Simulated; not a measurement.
# Bi2Ca2I2Cu2Yb2Te4, a composed functional: a self-consistent calculation at fixed positions

Program: an electronic-structure code (development build), plane waves with its own PAW datasets. The cell is a stack of two films. It was generated, and needn't be a real material.

## Input

Lengths are in Å, energies in eV and positions fractional. Keys for the starting density, mixing and convergence are left out.

```yaml
crystal:
  lattice:
    - [4.304981, -0.006875, 0.02337]
    - [-0.006875, 4.350845, 0.007516]
    - [0.118505, 0.038114, 22.084999]
  atoms:
    - { symbol: Bi, position: [0.941748, 0.616489, 0.294914] }
    - { symbol: Bi, position: [0.461747, 0.107974, 0.165505] }
    - { symbol: Ca, position: [0.960127, 0.135375, 0.228883] }
    - { symbol: Ca, position: [0.470705, 0.609842, 0.227391] }
    - { symbol: I, position: [0.033538, 0.611336, 0.089247] }
    - { symbol: I, position: [0.499702, 0.147456, 0.384246] }
    - { symbol: Cu, position: [0.661444, 0.715972, 0.519205] }
    - { symbol: Cu, position: [0.186898, 0.229387, 0.531427] }
    - { symbol: Yb, position: [0.164482, 0.732326, 0.881286] }
    - { symbol: Yb, position: [0.691691, 0.19247, 0.656267] }
    - { symbol: Te, position: [0.687288, 0.688593, 0.777674] }
    - { symbol: Te, position: [0.150451, 0.188147, 0.771505] }
    - { symbol: Te, position: [0.614263, 0.16257, 0.926505] }
    - { symbol: Te, position: [0.193154, 0.666888, 0.605708] }
kpoints:
  mp_grid: { grid: [4, 4, 1], shift: [0.5, 0.0, 0.5] }
magnetization:
  spin_polarized: false
scf:
  occupations: { method: fermi_dirac }
  lower_state_search: "off"
hamiltonian:
  pseudopotentials: { kind: paw }
  xc: { exchange: rpw86, correlation: pbe }
total_charge: -2
basis:
  ecutwfc: 420
```

## Result

- Free energy: -112903.6411 eV per cell, -8064.5458 eV per atom (its zero depends on the PAW datasets)
- Energy extrapolated to zero smearing: -112903.4215 eV per cell
- Valence electrons: 236
- k-points at the start of the run: 8
- Spin: not polarised

Electrons near each atom are the smooth valence density's integral over a sphere (radii in Å: Bi 1.40, Ca 1.40, I 1.40, Cu 1.40, Yb 1.40, Te 1.40). The spheres may overlap, only waves up to 11 Å⁻¹ are summed, and the values aren't ionic charges.

| Atom | Electrons |
|---|---|
| Bi 1 | 13.35 |
| Bi 2 | 13.39 |
| Ca 3 | 9.32 |
| Ca 4 | 9.34 |
| I 5 | 15.10 |
| I 6 | 15.04 |
| Cu 7 | 18.14 |
| Cu 8 | 18.27 |
| Yb 9 | 22.10 |
| Yb 10 | 22.06 |
| Te 11 | 14.24 |
| Te 12 | 14.24 |
| Te 13 | 14.26 |
| Te 14 | 14.25 |

Long-wave Fourier components of the smooth valence density, as its integral over the cell times exp(-iG·r), in electrons:

| h k l | d, Å | Re | Im |
|---|---|---|---|
| 0 0 1 | 22.084 | -18.7 | 23.3 |
| 0 0 2 | 11.042 | -16.1 | -11.6 |
| 0 0 3 | 7.361 | -31.4 | 36.6 |
| 0 0 4 | 5.521 | -11.7 | -11.1 |
| 0 0 5 | 4.417 | -19.4 | 15.7 |
| 0 1 0 | 4.351 | 1.20 | -1.49 |
| 1 0 0 | 4.305 | -2.75 | -2.55 |
| 0 1 1 | 4.272 | -2.21 | 21.3 |
| 0 1 -1 | 4.266 | -0.96 | 11.6 |
| 1 0 1 | 4.234 | 14.4 | -5.87 |
| 1 0 -1 | 4.217 | 14.1 | -12.5 |
| 0 1 2 | 4.053 | -14.8 | 13.0 |
| 0 1 -2 | 4.043 | 11.0 | -1.48 |
| 1 0 2 | 4.026 | 0.67 | -15.4 |

This state isn't known to be the ground state.
